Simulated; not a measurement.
# Tl2HgGeZn4, r2SCAN: a self-consistent calculation at fixed positions

Program: an electronic-structure code (development build), plane waves with its own PAW datasets. The cell is a known structure type with other elements put in, at an estimated volume. It was generated, and needn't be a real material.

## Input

Lengths are in Å, energies in eV and positions fractional. Keys for the starting density, mixing and convergence are left out.

```yaml
crystal:
  lattice:
    - [-3.63738, 3.63738, 3.076481]
    - [3.63738, -3.63738, 3.076481]
    - [3.63738, 3.63738, -3.076481]
  atoms:
    - { symbol: Tl, position: [0.5, 0.0, 0.5] }
    - { symbol: Tl, position: [0.0, 0.5, 0.5] }
    - { symbol: Hg, position: [0.5, 0.5, 0.0] }
    - { symbol: Ge, position: [0.0, 0.0, 0.0] }
    - { symbol: Zn, position: [0.40113, 0.40113, 0.35148] }
    - { symbol: Zn, position: [0.59887, 0.95035, 0.0] }
    - { symbol: Zn, position: [0.04965, 0.04965, 0.64852] }
    - { symbol: Zn, position: [0.95035, 0.59887, 0.0] }
kpoints:
  mp_grid: { grid: [4, 4, 4], shift: [0.5, 0.5, 0.5] }
magnetization:
  spin_polarized: false
scf:
  occupations: { method: fermi_dirac }
  lower_state_search: "off"
hamiltonian:
  pseudopotentials: { kind: paw }
  xc: r2scan
basis:
  ecutwfc: 500
```

## Result

- Free energy: -54346.5269 eV per cell, -6793.3159 eV per atom (its zero depends on the PAW datasets)
- Energy extrapolated to zero smearing: -54346.4719 eV per cell
- Valence electrons: 108
- k-points at the start of the run: 11
- Spin: not polarised

Electrons near each atom are the smooth valence density's integral over a sphere (radii in Å: Tl 1.40, Hg 1.40, Ge 1.40, Zn 1.40). The spheres may overlap, only waves up to 11 Å⁻¹ are summed, and the values aren't ionic charges.

| Atom | Electrons |
|---|---|
| Tl 1 | 11.37 |
| Tl 2 | 11.37 |
| Hg 3 | 18.85 |
| Ge 4 | 13.33 |
| Zn 5 | 11.34 |
| Zn 6 | 11.34 |
| Zn 7 | 11.34 |
| Zn 8 | 11.34 |

Long-wave Fourier components of the smooth valence density, as its integral over the cell times exp(-iG·r), in electrons:

| h k l | d, Å | Re | Im |
|---|---|---|---|
| 1 -1 0 | 5.144 | 16.9 | 0.00 |
| 0 0 1 | 5.144 | 16.9 | 0.00 |
| 0 1 0 | 4.698 | -1.63 | 0.00 |
| 0 1 -1 | 4.698 | -1.63 | 0.00 |
| 1 0 0 | 4.698 | -1.63 | 0.00 |
| 1 0 -1 | 4.698 | -1.63 | 0.00 |
| 1 -1 -1 | 3.637 | 19.7 | 0.00 |
| 1 -1 1 | 3.637 | 19.7 | 0.00 |
| 1 1 -1 | 3.076 | 4.48 | 0.00 |
| 0 1 1 | 2.876 | -3.95 | 23.4 |
| 0 1 -2 | 2.876 | -3.95 | 23.4 |
| 1 0 1 | 2.876 | -3.95 | 23.4 |
| 1 0 -2 | 2.876 | -3.95 | 23.4 |
| 1 -2 0 | 2.876 | -3.95 | 23.4 |

This state isn't known to be the ground state.
